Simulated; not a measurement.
# SnCLa2, PBE: a self-consistent calculation at fixed positions

Program: an electronic-structure code (development build), plane waves with its own PAW datasets. The cell is a known structure type with other elements put in, then strained and with its atoms displaced. It was generated, and needn't be a real material.

## Input

Lengths are in Å, energies in eV and positions fractional. Keys for the starting density, mixing and convergence are left out.

```yaml
crystal:
  lattice:
    - [1.978715, 3.39564, -0.009167]
    - [-1.935082, 3.370449, 0.049083]
    - [-0.123148, -2.212396, 7.409875]
  atoms:
    - { symbol: Sn, position: [0.010747, 0.056774, 0.005002] }
    - { symbol: C, position: [0.517523, 0.509716, 0.518121] }
    - { symbol: La, position: [0.250822, 0.218968, 0.701447] }
    - { symbol: La, position: [0.793454, 0.73905, 0.292835] }
kpoints:
  mp_grid: { grid: [5, 5, 3], shift: [0.0, 0.0, 0.5] }
magnetization:
  spin_polarized: false
scf:
  occupations: { method: fermi_dirac }
  lower_state_search: "off"
hamiltonian:
  pseudopotentials: { kind: paw }
  xc: pbe
basis:
  ecutwfc: 420
```

## Result

- Free energy: -18775.6377 eV per cell, -4693.9094 eV per atom (its zero depends on the PAW datasets)
- Energy extrapolated to zero smearing: -18775.5727 eV per cell
- Valence electrons: 40
- k-points at the start of the run: 38
- Spin: not polarised

Electrons near each atom are the smooth valence density's integral over a sphere (radii in Å: Sn 1.40, C 1.06, La 1.40). The spheres may overlap, only waves up to 11 Å⁻¹ are summed, and the values aren't ionic charges.

| Atom | Electrons |
|---|---|
| Sn 1 | 12.40 |
| C 2 | 3.50 |
| La 3 | 8.32 |
| La 4 | 8.29 |

Long-wave Fourier components of the smooth valence density, as its integral over the cell times exp(-iG·r), in electrons:

| h k l | d, Å | Re | Im |
|---|---|---|---|
| 0 0 1 | 7.420 | 3.72 | -0.05 |
| 0 0 2 | 3.710 | 3.30 | -1.65 |
| 1 0 0 | 3.357 | 7.45 | -0.49 |
| 0 1 0 | 3.345 | 6.23 | -2.90 |
| 1 1 -1 | 3.338 | 6.34 | -3.28 |
| 1 0 -1 | 3.275 | 2.44 | 1.15 |
| 1 1 0 | 3.247 | 1.61 | -4.02 |
| 0 1 -1 | 3.196 | 2.13 | -3.60 |
| 0 1 1 | 2.922 | 16.8 | -2.42 |
| 1 0 1 | 2.880 | 16.8 | -2.13 |
| 1 1 -2 | 2.875 | 16.5 | -2.92 |
| 1 0 -2 | 2.732 | 8.14 | -0.77 |
| 1 1 1 | 2.709 | 7.69 | -2.63 |
| 0 1 -2 | 2.646 | 7.98 | -2.10 |

This state isn't known to be the ground state.
